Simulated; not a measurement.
# S8Tl4Co8, LDA: a self-consistent calculation at fixed positions

Program: an electronic-structure code (development build), plane waves with its own PAW datasets. The cell is strained, with displaced atoms. It was generated, and needn't be a real material.

## Input

Lengths are in Å, energies in eV and positions fractional. Keys for the starting density, mixing and convergence are left out.

```yaml
crystal:
  lattice:
    - [1.851603, 1.880061, 6.550961]
    - [7.453192, 0.104613, -0.043715]
    - [3.831209, 7.440879, -0.014044]
  atoms:
    - { symbol: S, position: [0.688988, 0.159372, 0.330602] }
    - { symbol: S, position: [0.703608, 0.674714, 0.308218] }
    - { symbol: S, position: [0.680434, 0.41676, 0.836419] }
    - { symbol: S, position: [0.703912, 0.917563, 0.808988] }
    - { symbol: S, position: [0.305608, 0.09212, 0.170573] }
    - { symbol: S, position: [0.322549, 0.573342, 0.183883] }
    - { symbol: S, position: [0.284916, 0.3262, 0.676201] }
    - { symbol: S, position: [0.298523, 0.845247, 0.673804] }
    - { symbol: Tl, position: [0.98616, 0.995665, 0.994611] }
    - { symbol: Tl, position: [0.004662, 0.50908, 0.974889] }
    - { symbol: Tl, position: [0.993971, 0.280503, 0.492218] }
    - { symbol: Tl, position: [0.995048, 0.747232, 0.507472] }
    - { symbol: Co, position: [0.46707, 0.073128, 0.616489] }
    - { symbol: Co, position: [0.517952, 0.570038, 0.614944] }
    - { symbol: Co, position: [0.493993, 0.294348, 0.125914] }
    - { symbol: Co, position: [0.495735, 0.806186, 0.123932] }
    - { symbol: Co, position: [0.478225, 0.181194, 0.880513] }
    - { symbol: Co, position: [0.508422, 0.670082, 0.876275] }
    - { symbol: Co, position: [0.49987, 0.448073, 0.372423] }
    - { symbol: Co, position: [0.498666, 0.946638, 0.366471] }
kpoints:
  mp_grid: { grid: [3, 3, 3], shift: [0.5, 0.5, 0.0] }
magnetization:
  spin_polarized: false
scf:
  occupations: { method: gaussian, width: 0.2553 }
  lower_state_search: "off"
hamiltonian:
  pseudopotentials: { kind: paw }
  xc: lda
basis:
  ecutwfc: 420
```

## Result

- Free energy: -92051.3302 eV per cell, -4602.5665 eV per atom (its zero depends on the PAW datasets)
- Energy extrapolated to zero smearing: -92050.9115 eV per cell
- Valence electrons: 236
- k-points at the start of the run: 14
- Spin: not polarised

Electrons near each atom are the smooth valence density's integral over a sphere (radii in Å: S 1.32, Tl 1.40, Co 1.39). The spheres may overlap, only waves up to 11 Å⁻¹ are summed, and the values aren't ionic charges.

| Atom | Electrons |
|---|---|
| S 1 | 5.48 |
| S 2 | 5.48 |
| S 3 | 5.68 |
| S 4 | 5.33 |
| S 5 | 5.67 |
| S 6 | 5.65 |
| S 7 | 5.47 |
| S 8 | 5.50 |
| Tl 9 | 11.19 |
| Tl 10 | 11.18 |
| Tl 11 | 11.18 |
| Tl 12 | 11.18 |
| Co 13 | 17.25 |
| Co 14 | 16.92 |
| Co 15 | 17.37 |
| Co 16 | 17.14 |
| Co 17 | 17.05 |
| Co 18 | 17.17 |
| Co 19 | 17.21 |
| Co 20 | 17.20 |

Long-wave Fourier components of the smooth valence density, as the integral over the cell of the density times exp(-iG·r), in electrons:

| h k l | d, Å | Re | Im |
|---|---|---|---|
| 0 0 1 | 7.106 | -0.06 | -0.61 |
| 1 0 0 | 6.560 | -94.9 | -2.64 |
| 0 1 0 | 6.536 | -1.67 | -0.47 |
| 0 1 1 | 6.301 | 1.32 | -2.26 |
| 1 0 1 | 5.650 | 0.54 | 5.67 |
| 1 1 1 | 5.641 | 4.28 | 2.01 |
| 1 1 0 | 4.917 | -7.41 | -2.32 |
| 1 -1 0 | 4.388 | 4.48 | -6.23 |
| 1 0 -1 | 4.273 | -2.30 | -5.53 |
| 1 1 2 | 4.045 | -1.95 | 2.20 |
| 0 1 -1 | 4.041 | 2.46 | 1.88 |
| 1 -1 -1 | 3.909 | -1.86 | -1.99 |
| 0 1 2 | 3.875 | -1.08 | -5.56 |
| 0 2 1 | 3.595 | 15.5 | -1.67 |

This state isn't known to be the ground state. Spin polarisation was switched off, and a magnetic state may lie much lower.
